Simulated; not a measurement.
# Li2CaP8Hf, a composed functional: a self-consistent calculation at fixed positions

Program: an electronic-structure code (development build), plane waves with its own PAW datasets. The cell is disordered. It was generated, and needn't be a real material.

## Input

Lengths are in Å, energies in eV and positions fractional. Keys for the starting density, mixing and convergence are left out.

```yaml
crystal:
  lattice:
    - [6.062228, -0.33526, -0.278469]
    - [-0.232356, 6.020137, -0.082908]
    - [-0.18167, -0.267307, 5.857899]
  atoms:
    - { symbol: Li, position: [0.537134, 0.922481, 0.93697] }
    - { symbol: Ca, position: [0.195482, 0.669294, 0.15572] }
    - { symbol: P, position: [0.475059, 0.923416, 0.50247] }
    - { symbol: P, position: [0.747809, 0.275597, 0.128426] }
    - { symbol: P, position: [0.731043, 0.675394, 0.646024] }
    - { symbol: P, position: [0.163835, 0.747483, 0.670141] }
    - { symbol: P, position: [0.417362, 0.26591, 0.325388] }
    - { symbol: P, position: [0.809533, 0.932766, 0.306885] }
    - { symbol: P, position: [0.94246, 0.953095, 0.908207] }
    - { symbol: P, position: [0.962431, 0.436991, 0.454962] }
    - { symbol: Hf, position: [0.26395, 0.273137, 0.772074] }
    - { symbol: Li, position: [0.733115, 0.234167, 0.703245] }
kpoints:
  mp_grid: { grid: [3, 3, 3], shift: [0.5, 0.0, 0.0] }
magnetization:
  spin_polarized: false
scf:
  occupations: { method: gaussian, width: 0.0566 }
  lower_state_search: "off"
hamiltonian:
  pseudopotentials: { kind: paw }
  xc: { exchange: slater, correlation: lda }
basis:
  ecutwfc: 420
```

## Result

- Free energy: -23460.6856 eV per cell, -1955.0571 eV per atom (its zero depends on the PAW datasets)
- Energy extrapolated to zero smearing: -23460.6804 eV per cell
- Valence electrons: 82
- k-points at the start of the run: 14
- Spin: not polarised

Electrons near each atom are the smooth valence density's integral over a sphere (radii in Å: Li 1.40, Ca 1.40, P 1.39, Hf 1.40). The spheres may overlap, only waves up to 11 Å⁻¹ are summed, and the values aren't ionic charges.

| Atom | Electrons |
|---|---|
| Li 1 | 3.04 |
| Ca 2 | 8.62 |
| P 3 | 4.73 |
| P 4 | 4.53 |
| P 5 | 4.54 |
| P 6 | 4.63 |
| P 7 | 4.40 |
| P 8 | 4.46 |
| P 9 | 4.64 |
| P 10 | 4.66 |
| Hf 11 | 23.77 |
| Li 12 | 3.13 |

Long-wave Fourier components of the smooth valence density, as its integral over the cell times exp(-iG·r), in electrons:

| h k l | d, Å | Re | Im |
|---|---|---|---|
| 1 0 0 | 6.032 | 1.17 | -19.9 |
| 0 1 0 | 5.986 | -0.58 | -14.2 |
| 0 0 1 | 5.838 | 0.47 | 16.9 |
| 1 -1 0 | 4.473 | 8.20 | 2.12 |
| 1 0 -1 | 4.374 | -13.6 | -3.08 |
| 0 1 -1 | 4.323 | -16.6 | -1.68 |
| 1 1 0 | 4.056 | -15.9 | 13.1 |
| 0 1 1 | 4.049 | 19.4 | -1.11 |
| 1 0 1 | 4.037 | 16.8 | -6.62 |
| 1 -1 -1 | 3.569 | 1.20 | -20.3 |
| 1 -1 1 | 3.533 | 2.04 | 24.1 |
| 1 1 -1 | 3.495 | 2.77 | 24.2 |
| 1 1 1 | 3.188 | 5.58 | -14.2 |
| 2 0 0 | 3.016 | -21.8 | 1.22 |

This state isn't known to be the ground state.
